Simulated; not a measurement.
# La2S6Yb2, r2SCAN: a self-consistent calculation at fixed positions

Program: an electronic-structure code (development build), plane waves with its own PAW datasets. The cell is a known structure type with other elements put in, at an estimated volume. It was generated, and needn't be a real material.

## Input

Lengths are in Å, energies in eV and positions fractional. Keys for the starting density, mixing and convergence are left out.

```yaml
crystal:
  lattice:
    - [3.934046, 0.0, 0.0]
    - [1.967023, -6.341392, 0.0]
    - [0.0, 0.0, -9.620086]
  atoms:
    - { symbol: La, position: [0.74759, 0.50482, 0.75] }
    - { symbol: La, position: [0.25241, 0.49518, 0.25] }
    - { symbol: S, position: [0.0831, 0.8338, 0.75] }
    - { symbol: S, position: [0.9169, 0.1662, 0.25] }
    - { symbol: Yb, position: [0.0, 0.0, 0.0] }
    - { symbol: Yb, position: [0.0, 0.0, 0.5] }
    - { symbol: S, position: [0.35719, 0.28562, 0.9393] }
    - { symbol: S, position: [0.64281, 0.71438, 0.4393] }
    - { symbol: S, position: [0.64281, 0.71438, 0.0607] }
    - { symbol: S, position: [0.35719, 0.28562, 0.5607] }
kpoints:
  mp_grid: { grid: [5, 3, 2], shift: [0.5, 0.0, 0.5] }
magnetization:
  spin_polarized: false
scf:
  occupations: { method: fermi_dirac }
  lower_state_search: standard
hamiltonian:
  pseudopotentials: { kind: paw }
  xc: r2scan
basis:
  ecutwfc: 500
```

## Result

- Free energy: -45598.5422 eV per cell, -4559.8542 eV per atom (its zero depends on the PAW datasets)
- Energy extrapolated to zero smearing: -45598.3275 eV per cell
- Valence electrons: 106
- k-points at the start of the run: 8
- Spin: not polarised

Electrons near each atom are the smooth valence density's integral over a sphere (radii in Å: La 1.40, S 1.32, Yb 1.40). The spheres may overlap, only waves up to 11 Å⁻¹ are summed, and the values aren't ionic charges.

| Atom | Electrons |
|---|---|
| La 1 | 8.10 |
| La 2 | 8.10 |
| S 3 | 5.46 |
| S 4 | 5.46 |
| Yb 5 | 22.02 |
| Yb 6 | 22.02 |
| S 7 | 5.37 |
| S 8 | 5.37 |
| S 9 | 5.37 |
| S 10 | 5.37 |

Long-wave Fourier components of the smooth valence density, as its integral over the cell times exp(-iG·r), in electrons:

| h k l | d, Å | Re | Im |
|---|---|---|---|
| 0 1 0 | 6.341 | 27.0 | 0.00 |
| 0 1 1 | 5.295 | -1.82 | 0.00 |
| 0 1 -1 | 5.295 | 1.82 | 0.00 |
| 0 0 2 | 4.810 | 30.2 | 0.00 |
| 0 1 2 | 3.832 | 41.9 | 0.00 |
| 0 1 -2 | 3.832 | 41.9 | 0.00 |
| 1 0 0 | 3.757 | 33.6 | 0.00 |
| 1 1 0 | 3.757 | 33.6 | 0.00 |
| 1 0 1 | 3.500 | -2.60 | 0.00 |
| 1 0 -1 | 3.500 | 2.60 | 0.00 |
| 1 1 1 | 3.500 | 2.60 | 0.00 |
| 1 1 -1 | 3.500 | -2.60 | 0.00 |
| 0 2 0 | 3.171 | 28.9 | 0.00 |
| 0 2 1 | 3.011 | -5.95 | 0.00 |

This state isn't known to be the ground state.
